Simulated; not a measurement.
# Cu2Al4O8, a composed functional: a self-consistent calculation at fixed positions

Program: an electronic-structure code (development build), plane waves with its own PAW datasets. The cell is a known structure type with other elements put in, then strained and with its atoms displaced. It was generated, and needn't be a real material.

## Input

Lengths are in Å, energies in eV and positions fractional. Keys for the starting density, mixing and convergence are left out.

```yaml
crystal:
  lattice:
    - [-0.021177, 4.15039, 3.850994]
    - [4.017344, 0.059747, 3.77007]
    - [4.142779, 4.194901, -0.065687]
  atoms:
    - { symbol: Cu, position: [0.101338, 0.124817, 0.136911] }
    - { symbol: Cu, position: [0.881444, 0.874612, 0.854444] }
    - { symbol: Al, position: [0.520936, 0.458735, 0.497081] }
    - { symbol: Al, position: [0.998979, 0.471459, 0.481353] }
    - { symbol: Al, position: [0.509197, 0.509206, 0.992031] }
    - { symbol: Al, position: [0.504888, 0.025017, 0.481704] }
    - { symbol: O, position: [0.247192, 0.233052, 0.306217] }
    - { symbol: O, position: [0.298428, 0.737566, 0.73321] }
    - { symbol: O, position: [0.303981, 0.322273, 0.623009] }
    - { symbol: O, position: [0.771606, 0.267364, 0.754106] }
    - { symbol: O, position: [0.698382, 0.24137, 0.267591] }
    - { symbol: O, position: [0.794414, 0.680032, 0.735875] }
    - { symbol: O, position: [0.265001, 0.759591, 0.249268] }
    - { symbol: O, position: [0.746224, 0.700438, 0.297037] }
kpoints:
  mp_grid: { grid: [4, 4, 4], shift: [0.0, 0.0, 0.0] }
magnetization:
  spin_polarized: false
scf:
  occupations: { method: tetrahedron }
  lower_state_search: "off"
hamiltonian:
  pseudopotentials: { kind: paw }
  xc:
    exchange: { pbe: { weight: 1.0, kappa: 0.692, mu: 0.2078 } }
    correlation: pbesol
basis:
  ecutwfc: 420
```

## Result

- Free energy: -19939.8335 eV per cell, -1424.2738 eV per atom (its zero depends on the PAW datasets)
- Valence electrons: 98
- k-points at the start of the run: 36
- Spin: not polarised

Electrons near each atom are the smooth valence density's integral over a sphere (radii in Å: Cu 1.40, Al 1.40, O 0.95). The spheres may overlap, only waves up to 11 Å⁻¹ are summed, and the values aren't ionic charges.

| Atom | Electrons |
|---|---|
| Cu 1 | 19.41 |
| Cu 2 | 19.30 |
| Al 3 | 5.64 |
| Al 4 | 4.84 |
| Al 5 | 3.43 |
| Al 6 | 4.87 |
| O 7 | 5.91 |
| O 8 | 5.77 |
| O 9 | 6.09 |
| O 10 | 5.90 |
| O 11 | 6.03 |
| O 12 | 5.83 |
| O 13 | 5.81 |
| O 14 | 5.86 |

Long-wave Fourier components of the smooth valence density, as the integral over the cell of the density times exp(-iG·r), in electrons:

| h k l | d, Å | Re | Im |
|---|---|---|---|
| 0 0 1 | 4.730 | 9.35 | -0.79 |
| 1 0 0 | 4.667 | 19.4 | 1.66 |
| 1 1 1 | 4.624 | -15.8 | -1.93 |
| 0 1 0 | 4.538 | 14.7 | -0.84 |
| 1 0 1 | 4.142 | -0.62 | 4.89 |
| 0 1 1 | 4.088 | -2.68 | -0.55 |
| 1 1 0 | 3.841 | 4.10 | -0.57 |
| 1 1 2 | 2.947 | -30.4 | -0.82 |
| 1 -1 0 | 2.873 | 27.5 | -2.03 |
| 1 0 -1 | 2.853 | 30.5 | 2.37 |
| 2 1 1 | 2.823 | -28.3 | 0.02 |
| 0 1 -1 | 2.810 | 31.0 | 6.03 |
| 1 2 1 | 2.749 | -28.4 | -3.53 |
| 1 0 2 | 2.499 | -24.3 | -5.30 |

This state isn't known to be the ground state.
